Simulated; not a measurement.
# SnSe3SCu2Hg, r2SCAN: a self-consistent calculation at fixed positions

Program: an electronic-structure code (development build), plane waves with its own PAW datasets. The cell is a crystal's, with a point defect. It was generated, and needn't be a real material.

## Input

Lengths are in Å, energies in eV and positions fractional. Keys for the starting density, mixing and convergence are left out.

```yaml
crystal:
  lattice:
    - [-0.033965, 5.969912, -0.06737]
    - [5.635323, -0.033965, -0.191543]
    - [2.988284, 3.033959, -5.811094]
  atoms:
    - { symbol: Sn, position: [0.498686, 0.477325, 0.010512] }
    - { symbol: Se, position: [0.426198, 0.391765, 0.699341] }
    - { symbol: Se, position: [0.636486, 0.121938, 0.258256] }
    - { symbol: S, position: [0.86098, 0.886865, 0.738122] }
    - { symbol: Se, position: [0.097797, 0.56421, 0.308519] }
    - { symbol: Cu, position: [0.749651, 0.249963, 0.495961] }
    - { symbol: Cu, position: [0.256209, 0.785054, 0.489322] }
    - { symbol: Hg, position: [0.972133, 0.985348, 0.031194] }
kpoints:
  mp_grid: { grid: [4, 4, 3], shift: [0.0, 0.0, 0.0] }
magnetization:
  spin_polarized: false
scf:
  occupations: { method: tetrahedron }
  lower_state_search: "off"
hamiltonian:
  pseudopotentials: { kind: paw }
  xc: r2scan
total_charge: -1
basis:
  ecutwfc: 500
```

## Result

- Free energy: -50461.2674 eV per cell, -6307.6584 eV per atom (its zero depends on the PAW datasets)
- Valence electrons: 127
- k-points at the start of the run: 26
- Spin: not polarised

Electrons near each atom are the smooth valence density's integral over a sphere (radii in Å: Sn 1.40, Se 1.40, S 1.32, Cu 1.40, Hg 1.40). The spheres may overlap, only waves up to 11 Å⁻¹ are summed, and the values aren't ionic charges.

| Atom | Electrons |
|---|---|
| Sn 1 | 12.36 |
| Se 2 | 15.17 |
| Se 3 | 15.44 |
| S 4 | 5.40 |
| Se 5 | 15.30 |
| Cu 6 | 19.00 |
| Cu 7 | 18.50 |
| Hg 8 | 18.71 |

Long-wave Fourier components of the smooth valence density, as its integral over the cell times exp(-iG·r), in electrons:

| h k l | d, Å | Re | Im |
|---|---|---|---|
| 0 0 1 | 5.671 | -17.0 | -14.8 |
| 1 0 1 | 5.334 | 11.1 | -6.13 |
| 1 0 0 | 5.231 | -2.59 | 2.61 |
| 0 1 1 | 5.180 | 10.5 | -6.19 |
| 0 1 0 | 4.910 | -0.73 | -10.2 |
| 1 -1 0 | 4.120 | -16.1 | -1.32 |
| 1 1 1 | 4.068 | 1.57 | 6.67 |
| 1 1 2 | 3.411 | 52.2 | -40.6 |
| 1 -1 -1 | 3.387 | 48.3 | -32.1 |
| 1 -1 1 | 3.282 | 57.7 | 36.4 |
| 0 1 2 | 3.240 | 4.47 | 3.14 |
| 1 0 2 | 3.228 | 12.7 | 7.67 |
| 1 1 0 | 3.209 | 50.0 | 35.3 |
| 1 0 -1 | 3.160 | 0.03 | 16.3 |

This state isn't known to be the ground state.
